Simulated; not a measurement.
# Mo2Rh6, HSE06: a self-consistent calculation at fixed positions

Program: an electronic-structure code (development build), plane waves with its own PAW datasets. The cell is a known structure type with other elements put in, then strained and with its atoms displaced. It was generated, and needn't be a real material.

## Input

Lengths are in Å, energies in eV and positions fractional. Keys for the starting density, mixing and convergence are left out.

```yaml
crystal:
  lattice:
    - [5.325413, -0.142732, -0.08605]
    - [-2.786316, 4.861727, 0.026644]
    - [-0.068644, -0.015089, 4.206155]
  atoms:
    - { symbol: Mo, position: [0.36742, 0.683947, 0.256522] }
    - { symbol: Mo, position: [0.652275, 0.293543, 0.752729] }
    - { symbol: Rh, position: [0.780207, 0.650699, 0.273431] }
    - { symbol: Rh, position: [0.193477, 0.803134, 0.765023] }
    - { symbol: Rh, position: [0.309745, 0.156117, 0.227566] }
    - { symbol: Rh, position: [0.211608, 0.310106, 0.717496] }
    - { symbol: Rh, position: [0.80388, 0.145237, 0.266833] }
    - { symbol: Rh, position: [0.665011, 0.821111, 0.744716] }
kpoints:
  mp_grid: { grid: [2, 2, 3], shift: [0, 0, 0] }
magnetization:
  spin_polarized: false
scf:
  occupations: { method: fermi_dirac }
hamiltonian:
  pseudopotentials: { kind: paw }
  xc: hse06
basis:
  ecutwfc: 420
```

## Result

The hybrid ran on the mesh above. Its free energy and density were then corrected to a 4×4×4 mesh, by adding the change that a PBE run showed between the two meshes.

- Free energy: -48343.8492 eV per cell, -6042.9812 eV per atom (its zero depends on the PAW datasets)
- Valence electrons: 130
- k-points at the start of the run: 8
- Spin: not polarised

Electrons near each atom are the smooth valence density's integral over a sphere (radii in Å: Mo 1.40, Rh 1.40). The spheres may overlap, only waves up to 11 Å⁻¹ are summed, and the values aren't ionic charges.

| Atom | Electrons |
|---|---|
| Mo 1 | 13.19 |
| Mo 2 | 12.95 |
| Rh 3 | 16.81 |
| Rh 4 | 16.74 |
| Rh 5 | 16.82 |
| Rh 6 | 16.81 |
| Rh 7 | 16.80 |
| Rh 8 | 16.96 |

Long-wave Fourier components of the smooth valence density, as its integral over the cell times exp(-iG·r), in electrons:

| h k l | d, Å | Re | Im |
|---|---|---|---|
| 0 1 0 | 4.785 | 6.42 | 1.00 |
| 1 -1 0 | 4.756 | 7.19 | 2.41 |
| 1 0 0 | 4.548 | -10.0 | 0.09 |
| 0 0 1 | 4.204 | -3.62 | 0.01 |
| 1 -1 -1 | 3.190 | 0.31 | -0.64 |
| 0 1 -1 | 3.171 | 6.56 | 1.62 |
| 0 1 1 | 3.146 | -2.10 | -0.35 |
| 1 0 -1 | 3.138 | -11.1 | -2.81 |
| 1 -1 1 | 3.111 | -5.18 | -6.87 |
| 1 0 1 | 3.039 | 8.75 | -2.99 |
| 1 -2 0 | 2.802 | -3.46 | 6.16 |
| 1 1 0 | 2.674 | -5.82 | -2.31 |
| 2 -1 0 | 2.659 | -8.20 | -2.74 |
| 0 2 0 | 2.393 | -35.1 | -7.68 |

This state isn't known to be the ground state.
